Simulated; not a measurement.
# Pr2Co2SiC, PBE +U: a self-consistent calculation at fixed positions

Program: an electronic-structure code (development build), plane waves with its own PAW datasets. The cell is disordered. It was generated, and needn't be a real material.

## Input

Lengths are in Å, energies in eV and positions fractional. Keys for the starting density, mixing and convergence are left out.

```yaml
crystal:
  lattice:
    - [4.909213, 0.91167, -0.601644]
    - [0.326495, 5.132186, -0.102412]
    - [0.110889, 0.282947, 4.632452]
  atoms:
    - { symbol: Pr, position: [0.332887, 0.911258, 0.042443] }
    - { symbol: Pr, position: [0.791965, 0.022384, 0.549404] }
    - { symbol: Co, position: [0.500639, 0.577977, 0.5735] }
    - { symbol: Co, position: [0.938457, 0.504552, 0.868994] }
    - { symbol: Si, position: [0.230218, 0.267337, 0.549117] }
    - { symbol: C, position: [0.661912, 0.285014, 0.022813] }
kpoints:
  mp_grid: { grid: [4, 4, 4], shift: [0.5, 0.0, 0.5] }
magnetization:
  spin_polarized: false
scf:
  occupations: { method: gaussian, width: 0.0521 }
hamiltonian:
  pseudopotentials: { kind: paw }
  xc: pbe
  hubbard:
    projectors: all-electron-ortho-atomic
    sites:
      - { species: Co, l: d, u_eff: 5.23 }
      - { species: Pr, l: f, u_eff: 5.85 }
basis:
  ecutwfc: 420
```

## Result

- Free energy: -24992.3082 eV per cell, -4165.3847 eV per atom (its zero depends on the PAW datasets)
- Energy extrapolated to zero smearing: -24992.3072 eV per cell
- Valence electrons: 68
- k-points at the start of the run: 32
- Spin: not polarised

Electrons near each atom are the smooth valence density's integral over a sphere (radii in Å: Pr 1.40, Co 1.39, Si 1.40, C 1.06). The spheres may overlap, only waves up to 11 Å⁻¹ are summed, and the values aren't ionic charges.

| Atom | Electrons |
|---|---|
| Pr 1 | 10.45 |
| Pr 2 | 10.53 |
| Co 3 | 16.61 |
| Co 4 | 16.65 |
| Si 5 | 3.44 |
| C 6 | 3.34 |

Eigenvalues of the Hubbard occupation matrices (for one spin):

- Pr 1 4f: 0.01 0.01 0.01 0.01 0.01 0.01 0.99
- Pr 2 4f: 0.01 0.01 0.01 0.01 0.01 0.01 0.98
- Co 3 3d: 0.37 0.83 0.90 0.93 0.95
- Co 4 3d: 0.49 0.78 0.89 0.91 0.94

Long-wave Fourier components of the smooth valence density, as its integral over the cell times exp(-iG·r), in electrons:

| h k l | d, Å | Re | Im |
|---|---|---|---|
| 0 1 0 | 4.976 | -12.6 | 5.25 |
| 1 0 0 | 4.852 | -4.69 | 6.97 |
| 0 0 1 | 4.616 | -2.24 | 18.2 |
| 1 1 0 | 4.011 | 3.31 | -11.5 |
| 1 0 -1 | 3.522 | 20.7 | -9.62 |
| 0 1 1 | 3.500 | -1.65 | -17.0 |
| 0 1 -1 | 3.279 | 2.17 | 11.8 |
| 1 0 1 | 3.191 | 7.95 | 0.65 |
| 1 -1 0 | 3.107 | -5.44 | 2.44 |
| 1 1 -1 | 3.071 | -19.9 | -3.45 |
| 1 1 1 | 2.986 | -13.6 | -10.8 |
| 1 -1 -1 | 2.712 | -22.3 | -14.8 |
| 0 2 0 | 2.488 | 21.2 | -6.74 |
| 1 2 0 | 2.480 | 9.07 | 11.9 |

This state isn't known to be the ground state.
